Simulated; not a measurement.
# TlCrBa3Co2O5, PBE: a self-consistent calculation at fixed positions

Program: an electronic-structure code (development build), plane waves with its own PAW datasets. The cell is a crystal's, with a point defect. It was generated, and needn't be a real material.

## Input

Lengths are in Å, energies in eV and positions fractional. Keys for the starting density, mixing and convergence are left out.

```yaml
crystal:
  lattice:
    - [0.024479, 4.063369, 0.016258]
    - [3.907308, 0.024479, -0.042291]
    - [2.089207, 1.996519, -11.980003]
  atoms:
    - { symbol: Tl, position: [0.588287, 0.5938, 0.826533], spin: 0.0 }
    - { symbol: Cr, position: [0.417928, 0.387509, 0.149826], spin: -3.0 }
    - { symbol: Ba, position: [0.98861, 0.01539, 0.001652], spin: 0.0 }
    - { symbol: Ba, position: [0.180431, 0.128306, 0.662724], spin: 0.0 }
    - { symbol: Ba, position: [0.829506, 0.807344, 0.326371], spin: 0.0 }
    - { symbol: Co, position: [0.706671, 0.677656, 0.574899], spin: 3.0 }
    - { symbol: Co, position: [0.292789, 0.28834, 0.427312], spin: 3.0 }
    - { symbol: O, position: [0.468025, 0.544151, 0.992355], spin: 0.0 }
    - { symbol: O, position: [0.626959, 0.048382, 0.814787], spin: 0.0 }
    - { symbol: O, position: [0.068131, 0.633703, 0.803508], spin: 0.0 }
    - { symbol: O, position: [0.397424, 0.889494, 0.176816], spin: 0.0 }
    - { symbol: O, position: [0.898658, 0.420676, 0.197532], spin: 0.0 }
kpoints:
  mp_grid: { grid: [5, 5, 2], shift: [0.0, 0.0, 0.0] }
magnetization:
  spin_polarized: true
scf:
  occupations: { method: fermi_dirac, width: 0.0112 }
hamiltonian:
  pseudopotentials: { kind: paw }
  xc: pbe
total_charge: 1
basis:
  ecutwfc: 420
```

## Result

- Free energy: -45766.8479 eV per cell, -3813.9040 eV per atom (its zero depends on the PAW datasets)
- Energy extrapolated to zero smearing: -45766.8470 eV per cell
- Valence electrons: 120
- k-points at the start of the run: 26
- Spin: collinear
- Total spin moment of the cell: about 1.5 μB

Electrons near each atom are the smooth valence density's integral over a sphere (radii in Å: Tl 1.40, Cr 1.40, Ba 1.40, Co 1.39, O 0.95). The spheres may overlap, only waves up to 11 Å⁻¹ are summed, and the values aren't ionic charges. The spin moments are the program's own, from other spheres that don't overlap.

| Atom | Electrons | Spin moment, μB |
|---|---|---|
| Tl 1 | 12.40 | 0.01 |
| Cr 2 | 13.71 | -2.09 |
| Ba 3 | 7.38 | -0.01 |
| Ba 4 | 7.54 | 0.02 |
| Ba 5 | 7.52 | 0.02 |
| Co 6 | 16.12 | 1.94 |
| Co 7 | 16.08 | 1.98 |
| O 8 | 5.74 | -0.04 |
| O 9 | 5.85 | 0.02 |
| O 10 | 5.75 | 0.02 |
| O 11 | 5.65 | 0.03 |
| O 12 | 5.61 | 0.04 |

Long-wave Fourier components of the smooth valence density, as its integral over the cell times exp(-iG·r), in electrons:

| h k l | d, Å | Re | Im |
|---|---|---|---|
| 0 0 1 | 11.965 | -1.17 | 0.22 |
| 0 0 2 | 5.982 | -2.04 | -3.66 |
| 1 0 0 | 4.011 | -18.3 | 0.00 |
| 1 0 1 | 4.000 | -18.3 | 0.30 |
| 0 0 3 | 3.988 | -21.9 | -3.46 |
| 0 1 1 | 3.869 | -16.8 | 3.03 |
| 0 1 0 | 3.842 | -18.3 | 1.92 |
| 1 0 -1 | 3.632 | 8.92 | -2.23 |
| 1 0 2 | 3.608 | 1.83 | -0.16 |
| 0 1 2 | 3.538 | 2.26 | -0.12 |
| 0 1 -1 | 3.479 | 14.6 | -0.93 |
| 1 0 -2 | 3.110 | -7.43 | -6.74 |
| 1 0 3 | 3.085 | -8.76 | 2.55 |
| 0 1 3 | 3.058 | -7.88 | 0.31 |

This state isn't known to be the ground state.
